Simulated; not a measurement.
# Y2O2Cl2, PBE: a self-consistent calculation at fixed positions

Program: an electronic-structure code (development build), plane waves with its own PAW datasets. The cell is strained, with displaced atoms. It was generated, and needn't be a real material.

## Input

Lengths are in Å, energies in eV and positions fractional. Keys for the starting density, mixing and convergence are left out.

```yaml
crystal:
  lattice:
    - [3.769849, 0.034835, 0.058]
    - [0.034835, 3.95605, -0.0892]
    - [0.098033, -0.15077, 6.317384]
  atoms:
    - { symbol: "Y", position: [0.995053, 0.486463, 0.175675] }
    - { symbol: "Y", position: [0.516311, 0.977662, 0.803619] }
    - { symbol: O, position: [0.984787, 0.004895, 0.004867] }
    - { symbol: O, position: [0.4658, 0.450159, 0.00202] }
    - { symbol: Cl, position: [0.957566, 0.4831, 0.619111] }
    - { symbol: Cl, position: [0.526073, 0.0033, 0.309218] }
kpoints:
  mp_grid: { grid: [5, 5, 3], shift: [0.5, 0.0, 0.5] }
magnetization:
  spin_polarized: false
scf:
  occupations: { method: fermi_dirac }
  lower_state_search: "off"
hamiltonian:
  pseudopotentials: { kind: paw }
  xc: pbe
basis:
  ecutwfc: 420
```

## Result

- Free energy: -11003.0984 eV per cell, -1833.8497 eV per atom (its zero depends on the PAW datasets)
- Energy extrapolated to zero smearing: -11003.0984 eV per cell
- Valence electrons: 48
- k-points at the start of the run: 38
- Spin: not polarised

Electrons near each atom are the smooth valence density's integral over a sphere (radii in Å: Y 1.40, O 0.95, Cl 1.28). The spheres may overlap, only waves up to 11 Å⁻¹ are summed, and the values aren't ionic charges.

| Atom | Electrons |
|---|---|
| Y 1 | 9.18 |
| Y 2 | 8.95 |
| O 3 | 5.77 |
| O 4 | 5.79 |
| Cl 5 | 6.32 |
| Cl 6 | 6.36 |

Long-wave Fourier components of the smooth valence density, as the integral over the cell of the density times exp(-iG·r), in electrons:

| h k l | d, Å | Re | Im |
|---|---|---|---|
| 0 0 1 | 6.310 | 11.9 | -1.37 |
| 0 1 0 | 3.952 | 0.22 | -1.99 |
| 1 0 0 | 3.768 | 0.04 | 2.25 |
| 0 1 -1 | 3.422 | 2.05 | -5.48 |
| 0 1 1 | 3.281 | -0.08 | 2.81 |
| 1 0 1 | 3.281 | -1.06 | -5.75 |
| 1 0 -1 | 3.191 | -0.05 | 3.04 |
| 0 0 2 | 3.155 | -0.63 | -2.54 |
| 1 1 0 | 2.754 | -7.42 | 1.15 |
| 1 -1 0 | 2.701 | -6.64 | 1.42 |
| 1 -1 1 | 2.534 | 7.52 | 1.18 |
| 1 1 -1 | 2.533 | 6.17 | 2.18 |
| 0 1 -2 | 2.524 | -1.78 | -12.0 |
| 1 1 1 | 2.515 | 7.78 | 2.93 |

This state isn't known to be the ground state.
